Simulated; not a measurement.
# Sr2Cu2O4, revPBE: a self-consistent calculation at fixed positions

Program: an electronic-structure code (development build), plane waves with its own PAW datasets. The cell matches entry 2002258 of the Crystallography Open Database, at 0.973 times its volume per atom.

## Input

Lengths are in Å, energies in eV and positions fractional. Keys for the starting density, mixing and convergence are left out.

```yaml
crystal:
  lattice:
    - [3.532316, 0.0, 0.0]
    - [1.766158, -8.088161, 0.0]
    - [0.0, 0.0, -3.885052]
  atoms:
    - { symbol: Sr, position: [0.3314, 0.3372, 0.75] }
    - { symbol: Sr, position: [0.6686, 0.6628, 0.25] }
    - { symbol: Cu, position: [0.061, 0.878, 0.75] }
    - { symbol: Cu, position: [0.939, 0.122, 0.25] }
    - { symbol: O, position: [0.945, 0.11, 0.75] }
    - { symbol: O, position: [0.055, 0.89, 0.25] }
    - { symbol: O, position: [0.178, 0.644, 0.75] }
    - { symbol: O, position: [0.822, 0.356, 0.25] }
kpoints:
  mp_grid: { grid: [5, 3, 5], shift: [0.0, 0.0, 0.5] }
magnetization:
  spin_polarized: false
scf:
  occupations: { method: methfessel_paxton, width: 0.0225 }
  lower_state_search: "off"
hamiltonian:
  pseudopotentials: { kind: paw }
  xc: revpbe
basis:
  ecutwfc: 420
```

## Result

- Free energy: -22634.0417 eV per cell, -2829.2552 eV per atom (its zero depends on the PAW datasets)
- Energy extrapolated to zero smearing: -22634.0416 eV per cell
- Valence electrons: 82
- k-points at the start of the run: 24
- Spin: not polarised

Electrons near each atom are the smooth valence density's integral over a sphere (radii in Å: Sr 1.40, Cu 1.40, O 0.95). The spheres may overlap, only waves up to 11 Å⁻¹ are summed, and the values aren't ionic charges.

| Atom | Electrons |
|---|---|
| Sr 1 | 8.16 |
| Sr 2 | 8.16 |
| Cu 3 | 19.35 |
| Cu 4 | 19.35 |
| O 5 | 5.69 |
| O 6 | 5.69 |
| O 7 | 5.67 |
| O 8 | 5.67 |

Long-wave Fourier components of the smooth valence density, as its integral over the cell times exp(-iG·r), in electrons:

| h k l | d, Å | Re | Im |
|---|---|---|---|
| 0 1 0 | 8.088 | 18.8 | 0.00 |
| 0 2 0 | 4.044 | -5.08 | 0.00 |
| 0 1 1 | 3.502 | -13.4 | 0.00 |
| 0 1 -1 | 3.502 | 13.4 | 0.00 |
| 1 0 0 | 3.451 | 36.5 | 0.00 |
| 1 1 0 | 3.451 | 36.5 | 0.00 |
| 1 2 0 | 2.955 | 16.6 | 0.00 |
| 1 -1 0 | 2.955 | 16.6 | 0.00 |
| 0 2 1 | 2.802 | -18.7 | 0.00 |
| 0 2 -1 | 2.802 | 18.7 | 0.00 |
| 0 3 0 | 2.696 | -6.52 | 0.00 |
| 1 0 1 | 2.580 | 21.3 | 0.00 |
| 1 0 -1 | 2.580 | -21.3 | 0.00 |
| 1 1 1 | 2.580 | -21.3 | 0.00 |

This state isn't known to be the ground state.
